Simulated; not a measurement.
# Ta2I4O2, a composed functional: a self-consistent calculation at fixed positions

Program: an electronic-structure code (development build), plane waves with its own PAW datasets. The cell is a slab in vacuum. It was generated, and needn't be a real material.

## Input

Lengths are in Å, energies in eV and positions fractional. Keys for the starting density, mixing and convergence are left out.

```yaml
crystal:
  lattice:
    - [7.637834, 0.0, 0.0]
    - [0.135144, 3.891132, 0.0]
    - [0.0, 0.0, 17.100202]
  atoms:
    - { symbol: Ta, position: [0.964417, 0.420938, 0.374186] }
    - { symbol: Ta, position: [0.56443, 0.415065, 0.37329] }
    - { symbol: I, position: [0.976276, 0.044673, 0.054235] }
    - { symbol: I, position: [0.238459, 0.496669, 0.25773] }
    - { symbol: I, position: [0.459069, 0.062871, 0.075455] }
    - { symbol: I, position: [0.760357, 0.474596, 0.247605] }
    - { symbol: O, position: [0.971402, 0.936178, 0.377548] }
    - { symbol: O, position: [0.563844, 0.92207, 0.371485] }
kpoints:
  mp_grid: { grid: [3, 5, 1], shift: [0.5, 0.5, 0.0] }
magnetization:
  spin_polarized: false
scf:
  occupations: { method: cold, width: 0.0355 }
  lower_state_search: "off"
hamiltonian:
  pseudopotentials: { kind: paw }
  xc: { exchange: pbe, correlation: lda }
basis:
  ecutwfc: 420
```

## Result

- Free energy: -51480.2739 eV per cell, -6435.0342 eV per atom (its zero depends on the PAW datasets)
- Energy extrapolated to zero smearing: -51480.2735 eV per cell
- Valence electrons: 106
- k-points at the start of the run: 8
- Spin: not polarised

Electrons near each atom are the smooth valence density's integral over a sphere (radii in Å: Ta 1.40, I 1.40, O 0.95). The spheres may overlap, only waves up to 11 Å⁻¹ are summed, and the values aren't ionic charges.

| Atom | Electrons |
|---|---|
| Ta 1 | 11.36 |
| Ta 2 | 11.34 |
| I 3 | 14.93 |
| I 4 | 15.09 |
| I 5 | 14.94 |
| I 6 | 15.19 |
| O 7 | 5.78 |
| O 8 | 5.78 |

Long-wave Fourier components of the smooth valence density, as the integral over the cell of the density times exp(-iG·r), in electrons:

| h k l | d, Å | Re | Im |
|---|---|---|---|
| 0 0 1 | 17.100 | 4.08 | -72.9 |
| 0 0 2 | 8.550 | -10.5 | 13.3 |
| 1 0 0 | 7.633 | 3.49 | 8.73 |
| 1 0 1 | 6.970 | 6.28 | -8.52 |
| 1 0 -1 | 6.970 | -6.01 | -6.70 |
| 0 0 3 | 5.700 | 34.3 | -19.9 |
| 1 0 2 | 5.694 | -7.99 | 2.94 |
| 1 0 -2 | 5.694 | 11.0 | -3.81 |
| 1 0 3 | 4.567 | 9.62 | 6.46 |
| 1 0 -3 | 4.567 | 0.62 | 2.13 |
| 0 0 4 | 4.275 | -4.46 | -27.4 |
| 0 1 0 | 3.891 | -6.31 | -14.0 |
| 2 0 0 | 3.817 | 19.0 | 5.09 |
| 0 1 1 | 3.794 | 16.5 | 13.7 |

This state isn't known to be the ground state.
